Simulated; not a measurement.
# SrSn2P2, a composed functional: a self-consistent calculation at fixed positions

Program: an electronic-structure code (development build), plane waves with its own PAW datasets. The cell is a known structure type with other elements put in, at an estimated volume, with no exact symmetry. It was generated, and needn't be a real material.

## Input

Lengths are in Å, energies in eV and positions fractional. Keys for the starting density, mixing and convergence are left out.

```yaml
crystal:
  lattice:
    - [2.10722024, 3.57422512, 0.00730441]
    - [-2.05342487, 3.54316625, -0.0153897]
    - [0.03015894, -2.38235636, 8.66652749]
  atoms:
    - { symbol: Sr, position: [0.983891, 0.026315, 0.985717] }
    - { symbol: Sn, position: [0.220025, 0.20106, 0.622962] }
    - { symbol: Sn, position: [0.790972, 0.787509, 0.380345] }
    - { symbol: P, position: [0.403174, 0.386122, 0.224633] }
    - { symbol: P, position: [0.583254, 0.592871, 0.754257] }
kpoints:
  mp_grid: { grid: [5, 5, 2], shift: [0.5, 0.0, 0.0] }
magnetization:
  spin_polarized: false
scf:
  occupations: { method: fermi_dirac, width: 0.0204 }
  lower_state_search: "off"
hamiltonian:
  pseudopotentials: { kind: paw }
  xc: { exchange: b88, correlation: lyp }
basis:
  ecutwfc: 420
```

## Result

- Free energy: -17159.5694 eV per cell, -3431.9139 eV per atom (its zero depends on the PAW datasets)
- Energy extrapolated to zero smearing: -17159.5694 eV per cell
- Valence electrons: 48
- k-points at the start of the run: 26
- Spin: not polarised

Electrons near each atom are the smooth valence density's integral over a sphere (radii in Å: Sr 1.40, Sn 1.40, P 1.39). The spheres may overlap, only waves up to 11 Å⁻¹ are summed, and the values aren't ionic charges.

| Atom | Electrons |
|---|---|
| Sr 1 | 8.05 |
| Sn 2 | 12.30 |
| Sn 3 | 12.21 |
| P 4 | 4.47 |
| P 5 | 4.58 |

Long-wave Fourier components of the smooth valence density, as its integral over the cell times exp(-iG·r), in electrons:

| h k l | d, Å | Re | Im |
|---|---|---|---|
| 0 0 1 | 8.663 | -9.06 | 1.01 |
| 0 0 2 | 4.332 | 1.30 | 0.32 |
| 1 0 0 | 3.585 | 5.34 | 0.23 |
| 0 1 0 | 3.530 | 6.39 | -1.00 |
| 1 1 -1 | 3.527 | 6.63 | -0.97 |
| 1 0 -1 | 3.475 | -7.62 | 0.39 |
| 0 1 -1 | 3.450 | -7.85 | -2.06 |
| 1 1 0 | 3.430 | -8.98 | -0.23 |
| 1 0 1 | 3.171 | 10.9 | 0.27 |
| 1 1 -2 | 3.124 | 9.81 | -0.96 |
| 0 1 1 | 3.114 | 9.94 | -0.54 |
| 0 1 -2 | 2.957 | 23.2 | -0.87 |
| 1 0 -2 | 2.956 | 23.8 | -0.87 |
| 1 1 1 | 2.933 | 23.3 | 0.59 |

This state isn't known to be the ground state.
